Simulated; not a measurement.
# CoPtO3, r2SCAN +U: a self-consistent calculation at fixed positions

Program: an electronic-structure code (development build), plane waves with its own PAW datasets. The cell is a known structure type with other elements put in, then strained and with its atoms displaced. It was generated, and needn't be a real material.

## Input

Lengths are in Å, energies in eV and positions fractional. Keys for the starting density, mixing and convergence are left out.

```yaml
crystal:
  lattice:
    - [3.594877, 0.026983, -0.032658]
    - [0.026983, 3.453562, 0.085173]
    - [-0.032658, 0.085173, 3.440637]
  atoms:
    - { symbol: Co, position: [0.506997, 0.478084, 0.49102] }
    - { symbol: Pt, position: [0.979658, 0.011577, 0.023376] }
    - { symbol: O, position: [0.444039, 0.493421, 0.027569] }
    - { symbol: O, position: [0.019136, 0.530558, 0.526739] }
    - { symbol: O, position: [0.487528, 0.998967, 0.497625] }
kpoints:
  mp_grid: { grid: [5, 5, 5], shift: [0.0, 0.0, 0.0] }
magnetization:
  spin_polarized: true
scf:
  occupations: { method: fermi_dirac }
hamiltonian:
  pseudopotentials: { kind: paw }
  xc: r2scan
  hubbard:
    projectors: all-electron-ortho-atomic
    sites: [{ species: Co, l: d, u: 5.53, j: 0.86 }]
basis:
  ecutwfc: 500
```

## Result

- Free energy: -19361.8951 eV per cell, -3872.3790 eV per atom (its zero depends on the PAW datasets)
- Energy extrapolated to zero smearing: -19361.8351 eV per cell
- Valence electrons: 53
- k-points at the start of the run: 63
- Spin: collinear
- Total spin moment of the cell: about 0.4 μB

Electrons near each atom are the smooth valence density's integral over a sphere (radii in Å: Co 1.39, Pt 1.40, O 0.95). The spheres may overlap, only waves up to 11 Å⁻¹ are summed, and the values aren't ionic charges. The spin moments are the program's own, from other spheres that don't overlap.

| Atom | Electrons | Spin moment, μB |
|---|---|---|
| Co 1 | 20.15 | 0.00 |
| Pt 2 | 16.62 | 0.17 |
| O 3 | 5.89 | 0.06 |
| O 4 | 5.76 | 0.05 |
| O 5 | 5.86 | 0.05 |

Eigenvalues of the Hubbard occupation matrices (spin up; spin down):

- Co 1 3d: 0.29 0.35 0.97 0.98 0.98; 0.30 0.36 0.97 0.98 0.98

Long-wave Fourier components of the smooth valence density, as its integral over the cell times exp(-iG·r), in electrons:

| h k l | d, Å | Re | Im |
|---|---|---|---|
| 1 0 0 | 3.594 | -5.72 | -0.47 |
| 0 1 0 | 3.450 | -5.72 | -1.95 |
| 0 0 1 | 3.437 | -6.04 | -2.60 |
| 1 1 0 | 2.509 | 16.2 | 3.89 |
| 1 0 -1 | 2.508 | 16.5 | -0.59 |
| 0 1 1 | 2.498 | 15.6 | -0.68 |
| 1 -1 0 | 2.469 | 15.6 | 0.35 |
| 1 0 1 | 2.461 | 16.3 | 0.73 |
| 0 1 -1 | 2.377 | 15.6 | 0.66 |
| 1 -1 -1 | 2.053 | 5.78 | 7.02 |
| 1 1 1 | 2.049 | 5.98 | -2.56 |
| 1 1 -1 | 2.005 | 5.41 | 2.36 |
| 1 -1 1 | 1.961 | 5.73 | 1.87 |
| 2 0 0 | 1.797 | 20.8 | 2.07 |

This state isn't known to be the ground state.
